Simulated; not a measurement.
# Be4Mo4, PBE: a self-consistent calculation at fixed positions

Program: an electronic-structure code (development build), plane waves with its own PAW datasets. The cell is disordered. It was generated, and needn't be a real material.

## Input

Lengths are in Å, energies in eV and positions fractional. Keys for the starting density, mixing and convergence are left out.

```yaml
crystal:
  lattice:
    - [5.25216, 0.217491, -0.661011]
    - [0.311236, 4.168618, 0.24488]
    - [-0.083476, -0.186662, 4.746155]
  atoms:
    - { symbol: Be, position: [0.418209, 0.725408, 0.491143] }
    - { symbol: Be, position: [0.910323, 0.07315, 0.1446] }
    - { symbol: Be, position: [0.744969, 0.850735, 0.414608] }
    - { symbol: Be, position: [0.561144, 0.055246, 0.746344] }
    - { symbol: Mo, position: [0.173145, 0.84024, 0.846505] }
    - { symbol: Mo, position: [0.87319, 0.332613, 0.576698] }
    - { symbol: Mo, position: [0.302947, 0.247029, 0.309139] }
    - { symbol: Mo, position: [0.630348, 0.523884, 0.012519] }
kpoints:
  mp_grid: { grid: [4, 4, 4], shift: [0.5, 0.0, 0.5] }
magnetization:
  spin_polarized: false
scf:
  occupations: { method: fermi_dirac }
  lower_state_search: "off"
hamiltonian:
  pseudopotentials: { kind: paw }
  xc: pbe
basis:
  ecutwfc: 420
```

## Result

- Free energy: -20189.8539 eV per cell, -2523.7317 eV per atom (its zero depends on the PAW datasets)
- Energy extrapolated to zero smearing: -20189.7579 eV per cell
- Valence electrons: 64
- k-points at the start of the run: 32
- Spin: not polarised

Electrons near each atom are the smooth valence density's integral over a sphere (radii in Å: Be 1.31, Mo 1.40). The spheres may overlap, only waves up to 11 Å⁻¹ are summed, and the values aren't ionic charges.

| Atom | Electrons |
|---|---|
| Be 1 | 2.61 |
| Be 2 | 2.57 |
| Be 3 | 2.63 |
| Be 4 | 2.55 |
| Mo 5 | 12.70 |
| Mo 6 | 12.89 |
| Mo 7 | 12.71 |
| Mo 8 | 12.81 |

Long-wave Fourier components of the smooth valence density, as its integral over the cell times exp(-iG·r), in electrons:

| h k l | d, Å | Re | Im |
|---|---|---|---|
| 1 0 0 | 5.211 | 0.35 | -2.36 |
| 0 0 1 | 4.699 | 1.72 | 2.48 |
| 0 1 0 | 4.161 | -6.76 | -7.71 |
| 1 0 -1 | 3.775 | -3.76 | -9.18 |
| 1 1 0 | 3.443 | 7.88 | -13.4 |
| 1 0 1 | 3.260 | -9.70 | 7.02 |
| 0 1 1 | 3.169 | -11.5 | 15.1 |
| 1 -1 0 | 3.088 | 1.99 | -10.9 |
| 0 1 -1 | 3.064 | 7.34 | 10.5 |
| 1 1 -1 | 2.873 | 4.27 | -13.3 |
| 1 -1 -1 | 2.725 | 5.10 | 4.45 |
| 1 1 1 | 2.691 | 13.6 | 10.9 |
| 2 0 0 | 2.605 | -9.15 | -0.87 |
| 1 -1 1 | 2.458 | 7.81 | -19.0 |

This state isn't known to be the ground state.
